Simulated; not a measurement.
# Ni2VLi, r2SCAN: a self-consistent calculation at fixed positions

Program: an electronic-structure code (development build), plane waves with its own PAW datasets. The cell is a known structure type with other elements put in, then strained and with its atoms displaced. It was generated, and needn't be a real material.

## Input

Lengths are in Å, energies in eV and positions fractional. Keys for the starting density, mixing and convergence are left out.

```yaml
crystal:
  lattice:
    - [-0.031831, 2.773735, 2.856223]
    - [2.735696, 0.000214, 2.824178]
    - [2.726035, 2.73203, 0.009874]
  atoms:
    - { symbol: Ni, position: [0.248511, 0.257904, 0.2435] }
    - { symbol: Ni, position: [0.796408, 0.679745, 0.801811] }
    - { symbol: V, position: [0.492105, 0.462268, 0.47463] }
    - { symbol: Li, position: [0.055075, 0.979178, 0.981799] }
kpoints:
  mp_grid: { grid: [6, 6, 6], shift: [0.0, 0.0, 0.0] }
magnetization:
  spin_polarized: false
scf:
  occupations: { method: tetrahedron }
  lower_state_search: "off"
hamiltonian:
  pseudopotentials: { kind: paw }
  xc: r2scan
basis:
  ecutwfc: 500
```

## Result

- Free energy: -14811.9843 eV per cell, -3702.9961 eV per atom (its zero depends on the PAW datasets)
- Valence electrons: 52
- k-points at the start of the run: 112
- Spin: not polarised

Electrons near each atom are the smooth valence density's integral over a sphere (radii in Å: Ni 1.38, V 1.40, Li 1.40). The spheres may overlap, only waves up to 11 Å⁻¹ are summed, and the values aren't ionic charges.

| Atom | Electrons |
|---|---|
| Ni 1 | 18.06 |
| Ni 2 | 18.08 |
| V 3 | 12.73 |
| Li 4 | 3.79 |

Long-wave Fourier components of the smooth valence density, as its integral over the cell times exp(-iG·r), in electrons:

| h k l | d, Å | Re | Im |
|---|---|---|---|
| 1 0 0 | 3.248 | -2.64 | -1.73 |
| 0 1 0 | 3.199 | -13.2 | -3.12 |
| 1 1 1 | 3.198 | -8.29 | -3.74 |
| 0 0 1 | 3.183 | -1.47 | -1.87 |
| 1 1 0 | 2.835 | -16.9 | 0.41 |
| 1 0 1 | 2.752 | -14.2 | 8.12 |
| 0 1 1 | 2.747 | -17.0 | 2.07 |
| 2 1 1 | 1.990 | 25.9 | -2.55 |
| 1 0 -1 | 1.980 | 27.5 | -1.24 |
| 1 2 1 | 1.965 | 26.0 | 5.75 |
| 0 1 -1 | 1.960 | 24.6 | 6.65 |
| 1 -1 0 | 1.959 | 24.6 | -7.96 |
| 1 1 2 | 1.930 | 24.9 | -1.36 |
| 2 1 0 | 1.713 | -4.13 | -2.17 |

This state isn't known to be the ground state.
